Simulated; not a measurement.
# Ir4Sb4Se4, PBE: a self-consistent calculation at fixed positions

Program: an electronic-structure code (development build), plane waves with its own PAW datasets. The cell is a slab in vacuum. It was generated, and needn't be a real material.

## Input

Lengths are in Å, energies in eV and positions fractional. Keys for the starting density, mixing and convergence are left out.

```yaml
crystal:
  lattice:
    - [6.373839, 0.0, 0.0]
    - [-0.091584, -5.882792, 0.0]
    - [0.0, 0.0, 19.076124]
  atoms:
    - { symbol: Ir, position: [0.934684, 0.01206, 0.237403] }
    - { symbol: Ir, position: [0.027165, 0.492235, 0.08157] }
    - { symbol: Ir, position: [0.500338, 0.533851, 0.243794] }
    - { symbol: Ir, position: [0.431284, 0.987182, 0.082959] }
    - { symbol: Sb, position: [0.644173, 0.633755, 0.134215] }
    - { symbol: Sb, position: [0.347281, 0.924651, 0.280741] }
    - { symbol: Sb, position: [0.847255, 0.098845, 0.038186] }
    - { symbol: Sb, position: [0.111298, 0.400369, 0.189271] }
    - { symbol: Se, position: [0.410868, 0.376661, 0.031289] }
    - { symbol: Se, position: [0.573741, 0.138596, 0.196827] }
    - { symbol: Se, position: [0.127368, 0.899355, 0.119266] }
    - { symbol: Se, position: [0.848589, 0.69113, 0.273792] }
kpoints:
  mp_grid: { grid: [3, 3, 1], shift: [0.0, 0.0, 0.0] }
magnetization:
  spin_polarized: false
scf:
  occupations: { method: fermi_dirac }
  lower_state_search: "off"
hamiltonian:
  pseudopotentials: { kind: paw }
  xc: pbe
basis:
  ecutwfc: 420
```

## Result

- Free energy: -95549.7075 eV per cell, -7962.4756 eV per atom (its zero depends on the PAW datasets)
- Energy extrapolated to zero smearing: -95549.5677 eV per cell
- Valence electrons: 192
- k-points at the start of the run: 5
- Spin: not polarised

Electrons near each atom are the smooth valence density's integral over a sphere (radii in Å: Ir 1.40, Sb 1.40, Se 1.40). The spheres may overlap, only waves up to 11 Å⁻¹ are summed, and the values aren't ionic charges.

| Atom | Electrons |
|---|---|
| Ir 1 | 16.33 |
| Ir 2 | 16.24 |
| Ir 3 | 16.23 |
| Ir 4 | 16.31 |
| Sb 5 | 13.29 |
| Sb 6 | 13.14 |
| Sb 7 | 13.05 |
| Sb 8 | 13.53 |
| Se 9 | 14.94 |
| Se 10 | 15.26 |
| Se 11 | 15.60 |
| Se 12 | 15.65 |

Long-wave Fourier components of the smooth valence density, as its integral over the cell times exp(-iG·r), in electrons:

| h k l | d, Å | Re | Im |
|---|---|---|---|
| 0 0 1 | 19.076 | 87.8 | -137 |
| 0 0 2 | 9.538 | -39.1 | -82.1 |
| 1 0 0 | 6.373 | -4.88 | -0.79 |
| 0 0 3 | 6.359 | -13.2 | 1.22 |
| 1 0 1 | 6.045 | 1.16 | -3.46 |
| 1 0 -1 | 6.045 | -4.39 | -8.37 |
| 0 1 0 | 5.883 | 8.38 | 3.65 |
| 0 1 1 | 5.622 | 13.8 | -20.6 |
| 0 1 -1 | 5.622 | -11.7 | -6.07 |
| 1 0 2 | 5.299 | -5.31 | -11.9 |
| 1 0 -2 | 5.299 | 6.67 | -8.53 |
| 0 1 2 | 5.007 | -10.7 | -22.3 |
| 0 1 -2 | 5.007 | 2.61 | -20.1 |
| 0 0 4 | 4.769 | 28.0 | -26.9 |

This state isn't known to be the ground state.
